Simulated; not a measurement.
# In3Au, a composed functional: a self-consistent calculation at fixed positions

Program: an electronic-structure code (development build), plane waves with its own PAW datasets. The cell is a known structure type with other elements put in, at an estimated volume. It was generated, and needn't be a real material.

## Input

Lengths are in Å, energies in eV and positions fractional. Keys for the starting density, mixing and convergence are left out.

```yaml
crystal:
  lattice:
    - [4.443344, 0.0, 0.0]
    - [0.0, 4.443344, 0.0]
    - [0.0, 0.0, 4.443344]
  atoms:
    - { symbol: In, position: [0.0, 0.5, 0.5] }
    - { symbol: In, position: [0.5, 0.0, 0.5] }
    - { symbol: In, position: [0.5, 0.5, 0.0] }
    - { symbol: Au, position: [0.0, 0.0, 0.0] }
kpoints:
  mp_grid: { grid: [4, 4, 4], shift: [0.0, 0.0, 0.0] }
magnetization:
  spin_polarized: false
scf:
  occupations: { method: fermi_dirac }
  lower_state_search: "off"
hamiltonian:
  pseudopotentials: { kind: paw }
  xc: { exchange: r2scan, correlation: pbe }
basis:
  ecutwfc: 500
```

## Result

- Free energy: -29996.0965 eV per cell, -7499.0241 eV per atom (its zero depends on the PAW datasets)
- Energy extrapolated to zero smearing: -29996.0718 eV per cell
- Valence electrons: 58
- k-points at the start of the run: 10
- Spin: not polarised

Electrons near each atom are the smooth valence density's integral over a sphere (radii in Å: In 1.40, Au 1.40). The spheres may overlap, only waves up to 11 Å⁻¹ are summed, and the values aren't ionic charges.

| Atom | Electrons |
|---|---|
| In 1 | 11.45 |
| In 2 | 11.45 |
| In 3 | 11.45 |
| Au 4 | 17.81 |

Long-wave Fourier components of the smooth valence density, as its integral over the cell times exp(-iG·r), in electrons:

| h k l | d, Å | Re | Im |
|---|---|---|---|
| 0 0 1 | 4.443 | 5.27 | 0.00 |
| 0 1 0 | 4.443 | 5.27 | 0.00 |
| 1 0 0 | 4.443 | 5.27 | 0.00 |
| 0 1 1 | 3.142 | 4.38 | 0.00 |
| 0 1 -1 | 3.142 | 4.38 | 0.00 |
| 1 0 1 | 3.142 | 4.38 | 0.00 |
| 1 0 -1 | 3.142 | 4.38 | 0.00 |
| 1 1 0 | 3.142 | 4.38 | 0.00 |
| 1 -1 0 | 3.142 | 4.38 | 0.00 |
| 1 1 1 | 2.565 | 29.5 | 0.00 |
| 1 1 -1 | 2.565 | 29.5 | 0.00 |
| 1 -1 1 | 2.565 | 29.5 | 0.00 |
| 1 -1 -1 | 2.565 | 29.5 | 0.00 |
| 0 0 2 | 2.222 | 24.7 | 0.00 |

This state isn't known to be the ground state.
